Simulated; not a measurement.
# Ir2As4, PBEsol with spin-orbit coupling: a self-consistent calculation at fixed positions

Program: an electronic-structure code (development build), plane waves with its own PAW datasets. The cell is a known structure type with other elements put in, then strained and with its atoms displaced. It was generated, and needn't be a real material.

## Input

Lengths are in Å, energies in eV and positions fractional. Keys for the starting density, mixing and convergence are left out.

```yaml
crystal:
  lattice:
    - [5.536781, 0.005588, -0.002243]
    - [0.005588, 5.52994, -0.001559]
    - [-0.001487, -0.001034, 3.656827]
  atoms:
    - { symbol: Ir, position: [0.006391, 0.00704, 0.002609], spin: 1, spin_axis: [-0.00041, -0.00028, 1.0] }
    - { symbol: Ir, position: [0.499311, 0.521552, 0.470863], spin: 1, spin_axis: [-0.00041, -0.00028, 1.0] }
    - { symbol: As, position: [0.346067, 0.319056, 0.068644] }
    - { symbol: As, position: [0.176967, 0.812371, 0.518849] }
    - { symbol: As, position: [0.683413, 0.733334, 0.002155] }
    - { symbol: As, position: [0.781273, 0.216664, 0.569782] }
kpoints:
  mp_grid: { grid: [3, 3, 5], shift: [0.0, 0.5, 0.5] }
magnetization:
  noncollinear: true
  spin_orbit: true
scf:
  occupations: { method: cold, width: 0.106 }
hamiltonian:
  pseudopotentials: { kind: paw_fr }
  xc: pbesol
basis:
  ecutwfc: 420
```

## Result

- Free energy: -42910.8874 eV per cell, -7151.8146 eV per atom (its zero depends on the PAW datasets)
- Energy extrapolated to zero smearing: -42910.8890 eV per cell
- Valence electrons: 94
- k-points at the start of the run: 45
- Spin: spinor wavefunctions, with every site's spin moment under 0.01 μB

Electrons near each atom are the smooth valence density's integral over a sphere (radii in Å: Ir 1.40, As 1.40). The spheres may overlap, only waves up to 11 Å⁻¹ are summed, and the values aren't ionic charges.

| Atom | Electrons |
|---|---|
| Ir 1 | 16.46 |
| Ir 2 | 16.84 |
| As 3 | 14.75 |
| As 4 | 14.46 |
| As 5 | 14.40 |
| As 6 | 14.33 |

Long-wave Fourier components of the smooth valence density, as its integral over the cell times exp(-iG·r), in electrons:

| h k l | d, Å | Re | Im |
|---|---|---|---|
| 1 0 0 | 5.537 | -4.37 | 1.63 |
| 0 1 0 | 5.530 | 0.97 | 1.73 |
| 1 1 0 | 3.917 | 31.6 | 2.47 |
| 1 -1 0 | 3.909 | 28.5 | -0.74 |
| 0 0 1 | 3.657 | 0.31 | -1.08 |
| 1 0 -1 | 3.053 | 11.0 | -4.23 |
| 0 1 -1 | 3.051 | 9.66 | -5.22 |
| 1 0 1 | 3.050 | -2.01 | 6.88 |
| 0 1 1 | 3.049 | 8.96 | 4.53 |
| 2 0 0 | 2.768 | -5.93 | -2.71 |
| 0 2 0 | 2.765 | -12.8 | 4.92 |
| 1 1 -1 | 2.674 | -32.5 | -2.99 |
| 1 1 1 | 2.672 | -26.6 | 7.50 |
| 1 -1 -1 | 2.671 | 32.0 | 13.8 |

This state isn't known to be the ground state.
